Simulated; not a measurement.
# B3BiO6, PBEsol: a self-consistent calculation at fixed positions

Program: an electronic-structure code (development build), plane waves with its own PAW datasets. The cell is disordered. It was generated, and needn't be a real material.

## Input

Lengths are in Å, energies in eV and positions fractional. Keys for the starting density, mixing and convergence are left out.

```yaml
crystal:
  lattice:
    - [4.452446, 0.464672, -0.746314]
    - [0.257612, 4.863972, 0.980879]
    - [-0.449565, -0.344888, 5.901133]
  atoms:
    - { symbol: B, position: [0.469778, 0.07293, 0.919336] }
    - { symbol: B, position: [0.798366, 0.242431, 0.719359] }
    - { symbol: B, position: [0.126688, 0.894509, 0.636204] }
    - { symbol: Bi, position: [0.25254, 0.718268, 0.230085] }
    - { symbol: O, position: [0.173229, 0.478438, 0.838693] }
    - { symbol: O, position: [0.852506, 0.59094, 0.47974] }
    - { symbol: O, position: [0.778753, 0.749093, 0.826149] }
    - { symbol: O, position: [0.74636, 0.991967, 0.306245] }
    - { symbol: O, position: [0.316608, 0.217666, 0.212486] }
    - { symbol: O, position: [0.831886, 0.371548, 0.169321] }
kpoints:
  mp_grid: { grid: [4, 4, 3], shift: [0.0, 0.0, 0.0] }
magnetization:
  spin_polarized: false
scf:
  occupations: { method: fermi_dirac, width: 0.1275 }
  lower_state_search: "off"
hamiltonian:
  pseudopotentials: { kind: paw }
  xc: pbesol
basis:
  ecutwfc: 420
```

## Result

- Free energy: -16036.1695 eV per cell, -1603.6170 eV per atom (its zero depends on the PAW datasets)
- Energy extrapolated to zero smearing: -16035.9823 eV per cell
- Valence electrons: 60
- k-points at the start of the run: 26
- Spin: not polarised

Electrons near each atom are the smooth valence density's integral over a sphere (radii in Å: B 1.15, Bi 1.40, O 0.95). The spheres may overlap, only waves up to 11 Å⁻¹ are summed, and the values aren't ionic charges.

| Atom | Electrons |
|---|---|
| B 1 | 1.99 |
| B 2 | 1.91 |
| B 3 | 1.99 |
| Bi 4 | 12.42 |
| O 5 | 5.29 |
| O 6 | 5.29 |
| O 7 | 5.26 |
| O 8 | 5.27 |
| O 9 | 5.31 |
| O 10 | 5.19 |

Long-wave Fourier components of the smooth valence density, as the integral over the cell of the density times exp(-iG·r), in electrons:

| h k l | d, Å | Re | Im |
|---|---|---|---|
| 0 0 1 | 5.664 | 3.62 | -13.3 |
| 0 1 0 | 4.861 | -5.78 | 7.96 |
| 1 0 0 | 4.346 | 6.53 | -0.89 |
| 0 1 1 | 4.046 | -1.82 | -5.97 |
| 1 0 -1 | 3.996 | 3.49 | -8.67 |
| 1 1 0 | 3.529 | -5.19 | 5.59 |
| 0 1 -1 | 3.412 | -0.55 | -0.53 |
| 1 1 -1 | 3.125 | 0.43 | 9.63 |
| 1 0 1 | 3.077 | -7.01 | -2.55 |
| 1 -1 -1 | 3.050 | -1.13 | -5.26 |
| 1 -1 0 | 3.012 | -7.42 | -0.05 |
| 1 1 1 | 2.880 | -1.21 | -7.03 |
| 0 0 2 | 2.832 | -16.8 | 3.24 |
| 1 0 -2 | 2.725 | 5.07 | 6.43 |

This state isn't known to be the ground state.
